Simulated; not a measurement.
# Ho2Co6B4, PBE: a self-consistent calculation at fixed positions

Program: an electronic-structure code (development build), plane waves with its own PAW datasets. The cell matches entry 1510619 of the Crystallography Open Database, at 0.992 times its volume per atom.

## Input

Lengths are in Å, energies in eV and positions fractional. Keys for the starting density, mixing and convergence are left out.

```yaml
crystal:
  lattice:
    - [2.50199551, 4.33358786, 0.0]
    - [7.50598654, -4.33358786, 0.0]
    - [0.0, 0.0, 3.01456056]
  atoms:
    - { symbol: Ho, position: [0.0, 0.0, 0.0], spin: 4.0 }
    - { symbol: Ho, position: [0.5, 0.5, 0.0], spin: 4.0 }
    - { symbol: Co, position: [0.25, 0.25, 0.5], spin: 3.0 }
    - { symbol: Co, position: [0.75, 0.75, 0.5], spin: 3.0 }
    - { symbol: Co, position: [0.0, 0.5, 0.5], spin: 3.0 }
    - { symbol: Co, position: [0.5, 0.0, 0.5], spin: 3.0 }
    - { symbol: Co, position: [0.25, 0.75, 0.5], spin: 3.0 }
    - { symbol: Co, position: [0.75, 0.25, 0.5], spin: 3.0 }
    - { symbol: B, position: [0.0, 0.3333, 0.0] }
    - { symbol: B, position: [0.5, 0.8333, 0.0] }
    - { symbol: B, position: [0.49995, 0.16665, 0.0] }
    - { symbol: B, position: [0.99995, 0.66665, 0.0] }
kpoints:
  mp_grid: { grid: [4, 2, 6], shift: [0.0, 0.5, 0.0] }
magnetization:
  spin_polarized: true
scf:
  occupations: { method: fermi_dirac }
hamiltonian:
  pseudopotentials: { kind: paw }
  xc: pbe
basis:
  ecutwfc: 420
```

## Result

- Free energy: -54024.7575 eV per cell, -4502.0631 eV per atom (its zero depends on the PAW datasets)
- Energy extrapolated to zero smearing: -54024.6073 eV per cell
- Valence electrons: 156
- k-points at the start of the run: 24 (the crystal's symmetry wasn't imposed)
- Spin: collinear
- Total spin moment of the cell: about 8.0 μB

Electrons near each atom are the smooth valence density's integral over a sphere (radii in Å: Ho 1.40, Co 1.39, B 1.15). The spheres may overlap, only waves up to 11 Å⁻¹ are summed, and the values aren't ionic charges. The spin moments are the program's own, from other spheres that don't overlap.

| Atom | Electrons | Spin moment, μB |
|---|---|---|
| Ho 1 | 18.93 | 3.78 |
| Ho 2 | 18.93 | 3.78 |
| Co 3 | 17.38 | 0.09 |
| Co 4 | 17.38 | 0.09 |
| Co 5 | 17.38 | 0.06 |
| Co 6 | 17.38 | 0.06 |
| Co 7 | 17.38 | 0.09 |
| Co 8 | 17.38 | 0.09 |
| B 9 | 3.02 | -0.01 |
| B 10 | 3.02 | -0.01 |
| B 11 | 3.02 | -0.01 |
| B 12 | 3.02 | -0.01 |

Long-wave Fourier components of the smooth valence density, as its integral over the cell times exp(-iG·r), in electrons:

| h k l | d, Å | Re | Im |
|---|---|---|---|
| 1 -1 0 | 4.334 | -0.24 | 0.00 |
| 0 2 0 | 4.334 | -0.23 | 0.00 |
| 1 1 0 | 4.334 | -0.24 | 0.00 |
| 0 0 1 | 3.015 | -43.3 | 0.00 |
| 1 -3 0 | 2.502 | 4.33 | 0.00 |
| 2 0 0 | 2.502 | 4.32 | 0.00 |
| 1 3 0 | 2.502 | 4.33 | 0.00 |
| 1 -1 1 | 2.475 | 43.8 | 0.00 |
| 1 -1 -1 | 2.475 | 43.8 | 0.00 |
| 0 2 1 | 2.475 | 43.8 | 0.00 |
| 0 2 -1 | 2.475 | 43.8 | 0.00 |
| 1 1 1 | 2.475 | 43.8 | 0.00 |
| 1 1 -1 | 2.475 | 43.8 | 0.00 |
| 2 -2 0 | 2.167 | 80.0 | 0.00 |

This state isn't known to be the ground state. An open f shell has many self-consistent states, and a run often ends in a higher one.
